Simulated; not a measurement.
# Ce2Ni4P4, PBE +U: a self-consistent calculation at fixed positions

Program: an electronic-structure code (development build), plane waves with its own PAW datasets. The cell is a known structure type with other elements put in, at an estimated volume. It was generated, and needn't be a real material.

## Input

Lengths are in Å, energies in eV and positions fractional. Keys for the starting density, mixing and convergence are left out.

```yaml
crystal:
  lattice:
    - [0.0, 3.88233724, 0.0]
    - [3.88233724, 0.0, 0.0]
    - [3.88233724, 3.88233724, -9.42034894]
  atoms:
    - { symbol: Ce, position: [0.0, 0.0, 0.0], spin: 1.0 }
    - { symbol: Ce, position: [0.0, 0.0, 0.5], spin: -1.0 }
    - { symbol: Ni, position: [0.75, 0.25, 0.25], spin: 2.0 }
    - { symbol: Ni, position: [0.75, 0.25, 0.75], spin: -2.0 }
    - { symbol: Ni, position: [0.25, 0.75, 0.25], spin: 2.0 }
    - { symbol: Ni, position: [0.25, 0.75, 0.75], spin: -2.0 }
    - { symbol: P, position: [0.376, 0.376, 0.124], spin: 0.0 }
    - { symbol: P, position: [0.376, 0.376, 0.624], spin: 0.0 }
    - { symbol: P, position: [0.624, 0.624, 0.376], spin: 0.0 }
    - { symbol: P, position: [0.624, 0.624, 0.876], spin: 0.0 }
kpoints:
  mp_grid: { grid: [5, 5, 2], shift: [0.5, 0.5, 0.0] }
magnetization:
  spin_polarized: true
scf:
  occupations: { method: cold, width: 0.1332 }
hamiltonian:
  pseudopotentials: { kind: paw }
  xc: pbe
  hubbard:
    projectors: atomic
    sites:
      - { species: Ce, l: f, u_eff: 6.98 }
      - { species: Ni, l: d, u_eff: 1.99 }
basis:
  ecutwfc: 420
```

## Result

- Free energy: -39536.9963 eV per cell, -3953.6996 eV per atom (its zero depends on the PAW datasets)
- Energy extrapolated to zero smearing: -39537.0002 eV per cell
- Valence electrons: 116
- k-points at the start of the run: 18
- Spin: collinear
- Total spin moment of the cell: about 0.0 μB

Electrons near each atom are the smooth valence density's integral over a sphere (radii in Å: Ce 1.40, Ni 1.38, P 1.39). The spheres may overlap, only waves up to 11 Å⁻¹ are summed, and the values aren't ionic charges. The spin moments are the program's own, from other spheres that don't overlap.

| Atom | Electrons | Spin moment, μB |
|---|---|---|
| Ce 1 | 9.48 | 0.96 |
| Ce 2 | 9.48 | -0.96 |
| Ni 3 | 18.26 | 0.00 |
| Ni 4 | 18.26 | 0.00 |
| Ni 5 | 18.26 | 0.00 |
| Ni 6 | 18.26 | 0.00 |
| P 7 | 5.05 | -0.01 |
| P 8 | 5.05 | 0.01 |
| P 9 | 5.05 | 0.01 |
| P 10 | 5.05 | -0.01 |

Long-wave Fourier components of the smooth valence density, as its integral over the cell times exp(-iG·r), in electrons:

| h k l | d, Å | Re | Im |
|---|---|---|---|
| 0 0 2 | 4.710 | -47.8 | 0.00 |
| 0 1 0 | 3.590 | 5.04 | 0.00 |
| 0 1 2 | 3.590 | 5.03 | 0.00 |
| 1 0 0 | 3.590 | 5.04 | 0.00 |
| 1 0 2 | 3.590 | 5.03 | 0.00 |
| 1 1 2 | 2.745 | -38.9 | 0.00 |
| 1 -1 0 | 2.745 | -38.9 | 0.00 |
| 0 1 -2 | 2.442 | 8.70 | 0.00 |
| 1 0 -2 | 2.442 | 8.70 | 0.00 |
| 0 1 4 | 2.442 | 8.69 | 0.00 |
| 1 0 4 | 2.442 | 8.69 | 0.00 |
| 1 1 0 | 2.372 | 53.3 | 0.00 |
| 1 1 4 | 2.372 | 53.3 | 0.00 |
| 1 -1 2 | 2.372 | 53.3 | 0.00 |

This state isn't known to be the ground state. An open f shell has many self-consistent states, and a run often ends in a higher one.
